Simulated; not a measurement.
# Bi4Sm2Au2, r2SCAN: a self-consistent calculation at fixed positions

Program: an electronic-structure code (development build), plane waves with its own PAW datasets. The cell is strained, with displaced atoms. It was generated, and needn't be a real material.

## Input

Lengths are in Å, energies in eV and positions fractional. Keys for the starting density, mixing and convergence are left out.

```yaml
crystal:
  lattice:
    - [4.749472, 0.082524, -0.138294]
    - [0.082524, 4.672718, -0.046687]
    - [-0.293097, -0.098948, 9.88256]
  atoms:
    - { symbol: Bi, position: [0.28775, 0.265157, 0.829188] }
    - { symbol: Bi, position: [0.743215, 0.732043, 0.198697] }
    - { symbol: Sm, position: [0.806723, 0.773719, 0.780556] }
    - { symbol: Sm, position: [0.174897, 0.172585, 0.24703] }
    - { symbol: Bi, position: [0.807299, 0.233225, 0.473347] }
    - { symbol: Bi, position: [0.254793, 0.719095, 0.515196] }
    - { symbol: Au, position: [0.785448, 0.299041, 0.008671] }
    - { symbol: Au, position: [0.168256, 0.731877, 0.011977] }
kpoints:
  mp_grid: { grid: [4, 4, 2], shift: [0.0, 0.0, 0.0] }
magnetization:
  spin_polarized: false
scf:
  occupations: { method: fermi_dirac }
hamiltonian:
  pseudopotentials: { kind: paw }
  xc: r2scan
basis:
  ecutwfc: 500
```

## Result

- Free energy: -92481.1063 eV per cell, -11560.1383 eV per atom (its zero depends on the PAW datasets)
- Energy extrapolated to zero smearing: -92480.9545 eV per cell
- Valence electrons: 130
- k-points at the start of the run: 20
- Spin: not polarised

Electrons near each atom are the smooth valence density's integral over a sphere (radii in Å: Bi 1.40, Sm 1.40, Au 1.40). The spheres may overlap, only waves up to 11 Å⁻¹ are summed, and the values aren't ionic charges.

| Atom | Electrons |
|---|---|
| Bi 1 | 12.92 |
| Bi 2 | 12.97 |
| Sm 3 | 13.70 |
| Sm 4 | 13.79 |
| Bi 5 | 12.90 |
| Bi 6 | 12.85 |
| Au 7 | 17.96 |
| Au 8 | 17.97 |

Long-wave Fourier components of the smooth valence density, as the integral over the cell of the density times exp(-iG·r), in electrons:

| h k l | d, Å | Re | Im |
|---|---|---|---|
| 0 0 1 | 9.869 | 22.6 | -4.60 |
| 0 0 2 | 4.934 | 14.3 | 4.42 |
| 1 0 0 | 4.741 | 21.3 | 1.73 |
| 0 1 0 | 4.670 | -2.33 | 1.67 |
| 1 0 -1 | 4.374 | 5.49 | 7.18 |
| 0 1 -1 | 4.252 | -1.56 | 4.32 |
| 0 1 1 | 4.191 | -9.63 | -2.52 |
| 1 0 1 | 4.180 | 7.78 | -1.81 |
| 1 0 -2 | 3.523 | 1.51 | -1.16 |
| 0 1 -2 | 3.424 | -25.0 | -3.47 |
| 1 1 0 | 3.385 | 8.01 | -1.48 |
| 0 1 2 | 3.361 | 3.23 | -0.40 |
| 1 0 2 | 3.324 | 9.71 | -2.12 |
| 0 0 3 | 3.289 | -12.5 | -0.80 |

This state isn't known to be the ground state. Spin polarisation was switched off, and a magnetic state may lie much lower.
